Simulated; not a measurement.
# CdCl2, r2SCAN: a self-consistent calculation at fixed positions

Program: an electronic-structure code (development build), plane waves with its own PAW datasets. The cell is a known structure type with other elements put in, then strained and with its atoms displaced. It was generated, and needn't be a real material.

## Input

Lengths are in Å, energies in eV and positions fractional. Keys for the starting density, mixing and convergence are left out.

```yaml
crystal:
  lattice:
    - [3.883399, 0.016017, 0.000827]
    - [-1.927828, 3.345526, 0.024619]
    - [0.001359, 0.047491, 6.261457]
  atoms:
    - { symbol: Cd, position: [0.021303, 0.974497, 0.99098] }
    - { symbol: Cl, position: [0.336957, 0.667554, 0.257022] }
    - { symbol: Cl, position: [0.692948, 0.33529, 0.754403] }
kpoints:
  mp_grid: { grid: [5, 5, 3], shift: [0.0, 0.5, 0.5] }
magnetization:
  spin_polarized: false
scf:
  occupations: { method: fermi_dirac, width: 0.042 }
  lower_state_search: "off"
hamiltonian:
  pseudopotentials: { kind: paw }
  xc: r2scan
basis:
  ecutwfc: 500
```

## Result

- Free energy: -10439.1780 eV per cell, -3479.7260 eV per atom (its zero depends on the PAW datasets)
- Energy extrapolated to zero smearing: -10439.1780 eV per cell
- Valence electrons: 34
- k-points at the start of the run: 38
- Spin: not polarised

Electrons near each atom are the smooth valence density's integral over a sphere (radii in Å: Cd 1.40, Cl 1.28). The spheres may overlap, only waves up to 11 Å⁻¹ are summed, and the values aren't ionic charges.

| Atom | Electrons |
|---|---|
| Cd 1 | 18.46 |
| Cl 2 | 6.17 |
| Cl 3 | 6.19 |

Long-wave Fourier components of the smooth valence density, as the integral over the cell of the density times exp(-iG·r), in electrons:

| h k l | d, Å | Re | Im |
|---|---|---|---|
| 0 0 1 | 6.261 | 17.7 | 0.97 |
| 1 0 0 | 3.373 | 10.7 | -1.59 |
| 0 1 0 | 3.353 | 10.1 | 2.33 |
| 1 -1 0 | 3.349 | 9.20 | -3.77 |
| 0 0 2 | 3.131 | 6.33 | 2.11 |
| 1 0 1 | 2.979 | 7.13 | -0.22 |
| 0 1 1 | 2.975 | 19.0 | 2.61 |
| 1 -1 -1 | 2.962 | 6.79 | -4.32 |
| 1 0 -1 | 2.960 | 19.2 | -2.88 |
| 1 -1 1 | 2.944 | 18.5 | -3.79 |
| 0 1 -1 | 2.938 | 7.29 | 1.22 |
| 0 1 2 | 2.306 | 12.7 | 2.81 |
| 1 0 2 | 2.304 | 12.7 | -0.52 |
| 1 -1 -2 | 2.295 | 12.2 | -4.34 |

This state isn't known to be the ground state.
